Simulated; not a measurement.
# Sr2Cu3S2O2, HSE06: a self-consistent calculation at fixed positions

Program: an electronic-structure code (development build), plane waves with its own PAW datasets. The cell matches entry 1521705 of the Crystallography Open Database, at 1.006 times its volume per atom.

## Input

Lengths are in Å, energies in eV and positions fractional. Keys for the starting density, mixing and convergence are left out.

```yaml
crystal:
  lattice:
    - [0.0, 3.92936, 0.0]
    - [3.92936, 0.0, 0.0]
    - [1.96468, 1.96468, -9.130499]
  atoms:
    - { symbol: Sr, position: [0.5921, 0.5921, 0.8158] }
    - { symbol: Sr, position: [0.4079, 0.4079, 0.1842] }
    - { symbol: Cu, position: [0.0, 0.0, 0.0] }
    - { symbol: S, position: [0.171, 0.171, 0.658] }
    - { symbol: S, position: [0.829, 0.829, 0.342] }
    - { symbol: Cu, position: [0.25, 0.75, 0.5] }
    - { symbol: Cu, position: [0.75, 0.25, 0.5] }
    - { symbol: O, position: [0.0, 0.5, 0.0] }
    - { symbol: O, position: [0.5, 0.0, 0.0] }
kpoints:
  mp_grid: { grid: [3, 3, 1], shift: [0, 0, 0] }
magnetization:
  spin_polarized: false
scf:
  occupations: { method: gaussian, width: 0.0182 }
hamiltonian:
  pseudopotentials: { kind: paw }
  xc: hse06
basis:
  ecutwfc: 420
```

## Result

The hybrid ran on the mesh above. Its free energy and density were then corrected to a 5×5×2 mesh, by adding the change that a PBE run showed between the two meshes.

- Free energy: -29913.1609 eV per cell, -3323.6845 eV per atom (its zero depends on the PAW datasets)
- Valence electrons: 101
- k-points at the start of the run: 4
- Spin: not polarised

Electrons near each atom are the smooth valence density's integral over a sphere (radii in Å: Sr 1.40, Cu 1.40, S 1.32, O 0.95). The spheres may overlap, only waves up to 11 Å⁻¹ are summed, and the values aren't ionic charges.

| Atom | Electrons |
|---|---|
| Sr 1 | 8.09 |
| Sr 2 | 8.09 |
| Cu 3 | 19.06 |
| S 4 | 5.46 |
| S 5 | 5.46 |
| Cu 6 | 18.58 |
| Cu 7 | 18.58 |
| O 8 | 5.71 |
| O 9 | 5.71 |

Long-wave Fourier components of the smooth valence density, as its integral over the cell times exp(-iG·r), in electrons:

| h k l | d, Å | Re | Im |
|---|---|---|---|
| 0 0 1 | 9.130 | -5.46 | 0.00 |
| 0 0 2 | 4.565 | 48.4 | 0.00 |
| 0 1 0 | 3.841 | 9.44 | 0.00 |
| 0 1 1 | 3.841 | 9.44 | 0.00 |
| 1 0 0 | 3.841 | 9.44 | 0.00 |
| 1 0 1 | 3.841 | 9.44 | 0.00 |
| 0 1 2 | 3.301 | 10.6 | 0.00 |
| 0 1 -1 | 3.301 | 10.6 | 0.00 |
| 1 0 2 | 3.301 | 10.6 | 0.00 |
| 1 0 -1 | 3.301 | 10.6 | 0.00 |
| 0 0 3 | 3.043 | -9.21 | 0.00 |
| 1 1 1 | 2.779 | -9.83 | 0.00 |
| 1 -1 0 | 2.779 | -9.86 | 0.00 |
| 0 1 3 | 2.675 | 24.0 | 0.00 |

This state isn't known to be the ground state.
